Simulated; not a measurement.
# Re2O4, r2SCAN +U: a self-consistent calculation at fixed positions

Program: an electronic-structure code (development build), plane waves with its own PAW datasets. The cell is a known structure type with other elements put in, at an estimated volume. It was generated, and needn't be a real material.

## Input

Lengths are in Å, energies in eV and positions fractional. Keys for the starting density, mixing and convergence are left out.

```yaml
crystal:
  lattice:
    - [4.59978774, 0.0, 0.0]
    - [0.0, 4.59978774, 0.0]
    - [0.0, 0.0, 3.02367818]
  atoms:
    - { symbol: Re, position: [0.0, 0.0, 0.0], spin: 3.0 }
    - { symbol: Re, position: [0.5, 0.5, 0.5], spin: -3.0 }
    - { symbol: O, position: [0.304, 0.304, 0.0] }
    - { symbol: O, position: [0.696, 0.696, 0.0] }
    - { symbol: O, position: [0.804, 0.196, 0.5] }
    - { symbol: O, position: [0.196, 0.804, 0.5] }
kpoints:
  mp_grid: { grid: [4, 4, 6], shift: [0.5, 0.5, 0.0] }
magnetization:
  spin_polarized: true
scf:
  occupations: { method: fermi_dirac }
hamiltonian:
  pseudopotentials: { kind: paw }
  xc: r2scan
  hubbard:
    projectors: all-electron-ortho-atomic
    sites: [{ species: Re, l: d, u_eff: 3.04 }]
basis:
  ecutwfc: 500
```

## Result

- Free energy: -24029.4438 eV per cell, -4004.9073 eV per atom (its zero depends on the PAW datasets)
- Energy extrapolated to zero smearing: -24029.4434 eV per cell
- Valence electrons: 54
- k-points at the start of the run: 24
- Spin: collinear
- Total spin moment of the cell: about 0.0 μB

Electrons near each atom are the smooth valence density's integral over a sphere (radii in Å: Re 1.40, O 0.95). The spheres may overlap, only waves up to 11 Å⁻¹ are summed, and the values aren't ionic charges. The spin moments are the program's own, from other spheres that don't overlap.

| Atom | Electrons | Spin moment, μB |
|---|---|---|
| Re 1 | 14.29 | 1.40 |
| Re 2 | 14.29 | -1.40 |
| O 3 | 5.93 | -0.07 |
| O 4 | 5.93 | -0.07 |
| O 5 | 5.93 | 0.07 |
| O 6 | 5.93 | 0.07 |

Long-wave Fourier components of the smooth valence density, as its integral over the cell times exp(-iG·r), in electrons:

| h k l | d, Å | Re | Im |
|---|---|---|---|
| 1 1 0 | 3.252 | 19.4 | 0.00 |
| 1 -1 0 | 3.252 | 19.4 | 0.00 |
| 0 1 1 | 2.527 | 8.07 | 0.00 |
| 0 1 -1 | 2.527 | 8.07 | 0.00 |
| 1 0 1 | 2.527 | 8.07 | 0.00 |
| 1 0 -1 | 2.527 | 8.07 | 0.00 |
| 0 2 0 | 2.300 | 0.53 | 0.00 |
| 2 0 0 | 2.300 | 0.53 | 0.00 |
| 1 1 1 | 2.215 | -12.4 | 0.00 |
| 1 1 -1 | 2.215 | -12.4 | 0.00 |
| 1 -1 1 | 2.215 | 12.4 | 0.00 |
| 1 -1 -1 | 2.215 | 12.4 | 0.00 |
| 1 2 0 | 2.057 | 7.55 | 0.00 |
| 1 -2 0 | 2.057 | -7.55 | 0.00 |

This state isn't known to be the ground state.
